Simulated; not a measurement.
# Sc4Au4, r2SCAN: a self-consistent calculation at fixed positions

Program: an electronic-structure code (development build), plane waves with its own PAW datasets. The cell is strained, with displaced atoms. It was generated, and needn't be a real material.

## Input

Lengths are in Å, energies in eV and positions fractional. Keys for the starting density, mixing and convergence are left out.

```yaml
crystal:
  lattice:
    - [6.670214, 3.371195, -0.063975]
    - [-0.077778, 6.897945, -0.05636]
    - [-0.017898, -0.02818, 3.411106]
  atoms:
    - { symbol: Sc, position: [0.298132, 0.10767, 0.464509] }
    - { symbol: Sc, position: [0.229307, 0.645653, 0.523226] }
    - { symbol: Sc, position: [0.756226, 0.410664, 0.510172] }
    - { symbol: Sc, position: [0.767927, 0.80211, 0.492901] }
    - { symbol: Au, position: [0.039604, 0.002354, 0.945941] }
    - { symbol: Au, position: [0.983271, 0.548887, 0.925436] }
    - { symbol: Au, position: [0.516894, 0.275513, 0.990218] }
    - { symbol: Au, position: [0.512724, 0.70166, 0.889854] }
kpoints:
  mp_grid: { grid: [3, 3, 5], shift: [0.5, 0.5, 0.0] }
magnetization:
  spin_polarized: false
scf:
  occupations: { method: cold, width: 0.0403 }
  lower_state_search: "off"
hamiltonian:
  pseudopotentials: { kind: paw }
  xc: r2scan
basis:
  ecutwfc: 500
```

## Result

- Free energy: -61220.4906 eV per cell, -7652.5613 eV per atom (its zero depends on the PAW datasets)
- Energy extrapolated to zero smearing: -61220.4903 eV per cell
- Valence electrons: 120
- k-points at the start of the run: 23
- Spin: not polarised

Electrons near each atom are the smooth valence density's integral over a sphere (radii in Å: Sc 1.40, Au 1.40). The spheres may overlap, only waves up to 11 Å⁻¹ are summed, and the values aren't ionic charges.

| Atom | Electrons |
|---|---|
| Sc 1 | 9.38 |
| Sc 2 | 9.65 |
| Sc 3 | 9.75 |
| Sc 4 | 9.89 |
| Au 5 | 17.91 |
| Au 6 | 18.23 |
| Au 7 | 17.90 |
| Au 8 | 18.17 |

Long-wave Fourier components of the smooth valence density, as its integral over the cell times exp(-iG·r), in electrons:

| h k l | d, Å | Re | Im |
|---|---|---|---|
| 1 0 0 | 6.707 | -0.64 | 1.24 |
| 0 1 0 | 6.191 | -10.3 | 9.74 |
| 1 1 0 | 6.077 | 3.02 | -3.86 |
| 1 -1 0 | 3.792 | 6.15 | -17.7 |
| 2 1 0 | 3.713 | -2.23 | -5.01 |
| 1 2 0 | 3.448 | 22.4 | -9.16 |
| 0 0 1 | 3.411 | 19.3 | 19.1 |
| 2 0 0 | 3.354 | 23.4 | -4.04 |
| 0 2 0 | 3.096 | -2.05 | -13.2 |
| 1 0 -1 | 3.054 | 1.36 | -1.63 |
| 2 2 0 | 3.038 | 3.44 | -7.97 |
| 1 0 1 | 3.027 | -0.25 | 1.21 |
| 0 1 -1 | 3.000 | 8.08 | 1.83 |
| 1 1 -1 | 2.999 | 3.05 | 0.87 |

This state isn't known to be the ground state.
